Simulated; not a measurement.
# O8W2Mn2, PBE +U: a self-consistent calculation at fixed positions

Program: an electronic-structure code (development build), plane waves with its own PAW datasets. The cell matches entry 8103676 of the Crystallography Open Database, at 1.021 times its volume per atom.

## Input

Lengths are in Å, energies in eV and positions fractional. Keys for the starting density, mixing and convergence are left out.

```yaml
crystal:
  lattice:
    - [4.85662728, 0.0, 0.0]
    - [0.0, 5.78953304, 0.0]
    - [-0.10345931, 0.0, 5.02299178]
  atoms:
    - { symbol: O, position: [0.2524, 0.3707, 0.3918] }
    - { symbol: O, position: [0.7476, 0.3707, 0.1082] }
    - { symbol: O, position: [0.7476, 0.6293, 0.6082] }
    - { symbol: O, position: [0.2524, 0.6293, 0.8918] }
    - { symbol: O, position: [0.2132, 0.1026, 0.9394] }
    - { symbol: O, position: [0.7868, 0.1026, 0.5606] }
    - { symbol: O, position: [0.7868, 0.8974, 0.0606] }
    - { symbol: O, position: [0.2132, 0.8974, 0.4394] }
    - { symbol: W, position: [0.0, 0.1853, 0.25], spin: 1.0 }
    - { symbol: W, position: [0.0, 0.8147, 0.75], spin: -1.0 }
    - { symbol: Mn, position: [0.5, 0.6866, 0.25], spin: 4.5 }
    - { symbol: Mn, position: [0.5, 0.3134, 0.75], spin: -4.5 }
kpoints:
  mp_grid: { grid: [4, 3, 4], shift: [0.0, 0.0, 0.5] }
magnetization:
  spin_polarized: true
scf:
  occupations: { method: methfessel_paxton, width: 0.2179 }
hamiltonian:
  pseudopotentials: { kind: paw }
  xc: pbe
  hubbard:
    projectors: all-electron-ortho-atomic
    sites:
      - { species: Mn, l: d, u: 7.5, j: 0.67 }
      - { species: W, l: d, u: 3.53, j: 0.8 }
basis:
  ecutwfc: 420
```

## Result

- Free energy: -33102.0575 eV per cell, -2758.5048 eV per atom (its zero depends on the PAW datasets)
- Energy extrapolated to zero smearing: -33102.0575 eV per cell
- Valence electrons: 106
- k-points at the start of the run: 16
- Spin: collinear
- Total spin moment of the cell: about 0.0 μB

Electrons near each atom are the smooth valence density's integral over a sphere (radii in Å: O 0.95, W 1.40, Mn 1.40). The spheres may overlap, only waves up to 11 Å⁻¹ are summed, and the values aren't ionic charges. The spin moments are the program's own, from other spheres that don't overlap.

| Atom | Electrons | Spin moment, μB |
|---|---|---|
| O 1 | 5.82 | 0.00 |
| O 2 | 5.82 | 0.00 |
| O 3 | 5.82 | 0.00 |
| O 4 | 5.82 | 0.00 |
| O 5 | 5.77 | 0.00 |
| O 6 | 5.77 | 0.00 |
| O 7 | 5.77 | 0.00 |
| O 8 | 5.77 | 0.00 |
| W 9 | 13.56 | -0.01 |
| W 10 | 13.56 | 0.01 |
| Mn 11 | 14.04 | 4.20 |
| Mn 12 | 14.04 | -4.20 |

Long-wave Fourier components of the smooth valence density, as its integral over the cell times exp(-iG·r), in electrons:

| h k l | d, Å | Re | Im |
|---|---|---|---|
| 0 1 0 | 5.790 | 1.22 | 0.00 |
| 1 0 0 | 4.856 | 0.14 | 0.00 |
| 0 1 1 | 3.794 | 0.41 | 0.00 |
| 0 1 -1 | 3.794 | -0.41 | 0.00 |
| 1 1 0 | 3.720 | 19.5 | 0.00 |
| 1 -1 0 | 3.720 | 19.5 | 0.00 |
| 1 1 -1 | 3.012 | 31.3 | 0.00 |
| 1 -1 -1 | 3.012 | -31.3 | 0.00 |
| 1 1 1 | 2.967 | -30.3 | 0.00 |
| 1 -1 1 | 2.967 | 30.3 | 0.00 |
| 0 2 0 | 2.895 | -19.7 | 0.00 |
| 0 0 2 | 2.511 | -15.1 | 0.00 |
| 0 2 1 | 2.508 | -5.99 | 0.00 |
| 0 2 -1 | 2.508 | 5.99 | 0.00 |

This state isn't known to be the ground state.
